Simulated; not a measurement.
# P8Ir8Ba4, a composed functional: a self-consistent calculation at fixed positions

Program: an electronic-structure code (development build), plane waves with its own PAW datasets. The cell is a slab in vacuum. It was generated, and needn't be a real material.

## Input

Lengths are in Å, energies in eV and positions fractional. Keys for the starting density, mixing and convergence are left out.

```yaml
crystal:
  lattice:
    - [6.800588, 0.0, 0.0]
    - [1.203902, -3.845084, 0.0]
    - [0.0, 0.0, 31.05211769]
  atoms:
    - { symbol: P, position: [0.461499, 0.262238, 0.3570309] }
    - { symbol: P, position: [0.650446, 0.122172, 0.48170796] }
    - { symbol: P, position: [0.848978, 0.009031, 0.60440425] }
    - { symbol: P, position: [0.050597, 0.89433, 0.72626666] }
    - { symbol: P, position: [0.732198, 0.655178, 0.27373334] }
    - { symbol: P, position: [0.926717, 0.524687, 0.39463988] }
    - { symbol: P, position: [0.112983, 0.390855, 0.51715318] }
    - { symbol: P, position: [0.302981, 0.295893, 0.64137518] }
    - { symbol: Ir, position: [0.533774, 0.21019, 0.28530176] }
    - { symbol: Ir, position: [0.736237, 0.092482, 0.40910641] }
    - { symbol: Ir, position: [0.92798, 0.976383, 0.53150254] }
    - { symbol: Ir, position: [0.153421, 0.831719, 0.65045559] }
    - { symbol: Ir, position: [0.637942, 0.654035, 0.34703715] }
    - { symbol: Ir, position: [0.826502, 0.554458, 0.4709662] }
    - { symbol: Ir, position: [0.023386, 0.398082, 0.59123388] }
    - { symbol: Ir, position: [0.228431, 0.289725, 0.71380497] }
    - { symbol: Ba, position: [0.091168, 0.928173, 0.31488974] }
    - { symbol: Ba, position: [0.287404, 0.818045, 0.43784687] }
    - { symbol: Ba, position: [0.472593, 0.698127, 0.56334096] }
    - { symbol: Ba, position: [0.686386, 0.560971, 0.68330205] }
kpoints:
  mp_grid: { grid: [3, 5, 1], shift: [0.5, 0.5, 0.0] }
magnetization:
  spin_polarized: false
scf:
  occupations: { method: fermi_dirac }
  lower_state_search: "off"
hamiltonian:
  pseudopotentials: { kind: paw }
  xc: { exchange: { rpbe: 0.11, slater: 0.89 }, correlation: lyp }
efield:
  axis: 3
  dipole_correction: true
  amplitude: -0.246
basis:
  ecutwfc: 420
```

## Result

- Free energy: -121502.8910 eV per cell, -6075.1446 eV per atom (its zero depends on the PAW datasets)
- Energy extrapolated to zero smearing: -121502.7204 eV per cell
- Valence electrons: 216
- k-points at the start of the run: 8
- Spin: not polarised

Electrons near each atom are the smooth valence density's integral over a sphere (radii in Å: P 1.39, Ir 1.40, Ba 1.40). The spheres may overlap, only waves up to 11 Å⁻¹ are summed, and the values aren't ionic charges.

| Atom | Electrons |
|---|---|
| P 1 | 5.21 |
| P 2 | 5.18 |
| P 3 | 5.13 |
| P 4 | 4.70 |
| P 5 | 4.71 |
| P 6 | 4.94 |
| P 7 | 5.05 |
| P 8 | 5.49 |
| Ir 9 | 16.04 |
| Ir 10 | 16.24 |
| Ir 11 | 16.30 |
| Ir 12 | 16.39 |
| Ir 13 | 16.28 |
| Ir 14 | 16.28 |
| Ir 15 | 16.31 |
| Ir 16 | 16.07 |
| Ba 17 | 7.35 |
| Ba 18 | 7.38 |
| Ba 19 | 7.38 |
| Ba 20 | 7.34 |

Long-wave Fourier components of the smooth valence density, as its integral over the cell times exp(-iG·r), in electrons:

| h k l | d, Å | Re | Im |
|---|---|---|---|
| 0 0 1 | 31.052 | -140 | 0.12 |
| 0 0 2 | 15.526 | 4.78 | -1.02 |
| 0 0 3 | 10.351 | 45.9 | 1.89 |
| 0 0 4 | 7.763 | -4.87 | -1.35 |
| 1 0 0 | 6.490 | 19.0 | 17.7 |
| 1 0 1 | 6.353 | 18.6 | 14.6 |
| 1 0 -1 | 6.353 | -65.4 | -58.6 |
| 0 0 5 | 6.210 | -26.6 | -0.31 |
| 1 0 2 | 5.988 | -11.8 | -7.95 |
| 1 0 -2 | 5.988 | 66.6 | 60.2 |
| 1 0 3 | 5.498 | -10.8 | -10.8 |
| 1 0 -3 | 5.498 | -25.9 | -25.1 |
| 0 0 6 | 5.175 | 3.93 | 1.42 |
| 1 0 4 | 4.979 | 9.56 | 7.30 |

This state isn't known to be the ground state.
